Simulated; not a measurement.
# SnYb, PBE: a self-consistent calculation at fixed positions

Program: an electronic-structure code (development build), plane waves with its own PAW datasets. The system is an isolated atom, molecule or cluster in a periodic box.

## Input

Lengths are in Å, energies in eV and positions fractional. Keys for the starting density, mixing and convergence are left out.

```yaml
crystal:
  lattice:
    - [11.738294, 0.0, 0.0]
    - [0.0, 14.03528, 0.0]
    - [0.0, 0.0, 11.762968]
  atoms:
    - { symbol: Sn, position: [0.087885, 0.976401, 0.377783] }
    - { symbol: Yb, position: [0.813529, 0.799875, 0.453521] }
kpoints:
  mp_grid: { grid: [1, 1, 1], shift: [0.0, 0.0, 0.0] }
magnetization:
  spin_polarized: false
scf:
  occupations: { method: fermi_dirac }
  lower_state_search: "off"
hamiltonian:
  pseudopotentials: { kind: paw }
  xc: pbe
basis:
  ecutwfc: 420
```

## Result

- Free energy: -19814.6687 eV per cell, -9907.3343 eV per atom (its zero depends on the PAW datasets)
- Energy extrapolated to zero smearing: -19814.4662 eV per cell
- Valence electrons: 38
- k-points at the start of the run: 1
- Spin: not polarised

Electrons near each atom are the smooth valence density's integral over a sphere (radii in Å: Sn 1.40, Yb 1.40). The spheres may overlap, only waves up to 11 Å⁻¹ are summed, and the values aren't ionic charges.

| Atom | Electrons |
|---|---|
| Sn 1 | 11.97 |
| Yb 2 | 21.92 |

Long-wave Fourier components of the smooth valence density, as its integral over the cell times exp(-iG·r), in electrons:

| h k l | d, Å | Re | Im |
|---|---|---|---|
| 0 1 0 | 14.035 | 20.7 | 24.2 |
| 0 0 1 | 11.763 | -31.8 | -16.0 |
| 1 0 0 | 11.738 | 20.5 | 14.1 |
| 0 1 1 | 9.015 | -8.42 | -32.9 |
| 0 1 -1 | 9.015 | -23.5 | -10.9 |
| 1 1 0 | 9.004 | -4.96 | 9.66 |
| 1 -1 0 | 9.004 | 32.4 | -10.3 |
| 1 0 1 | 8.309 | -15.0 | -25.0 |
| 1 0 -1 | 8.309 | -17.5 | -4.71 |
| 1 1 1 | 7.150 | 8.30 | -13.4 |
| 1 1 -1 | 7.150 | 6.76 | -6.97 |
| 1 -1 1 | 7.150 | -33.8 | -5.31 |
| 1 -1 -1 | 7.150 | -21.6 | 20.5 |
| 0 2 0 | 7.018 | -5.78 | 16.5 |

This state isn't known to be the ground state.
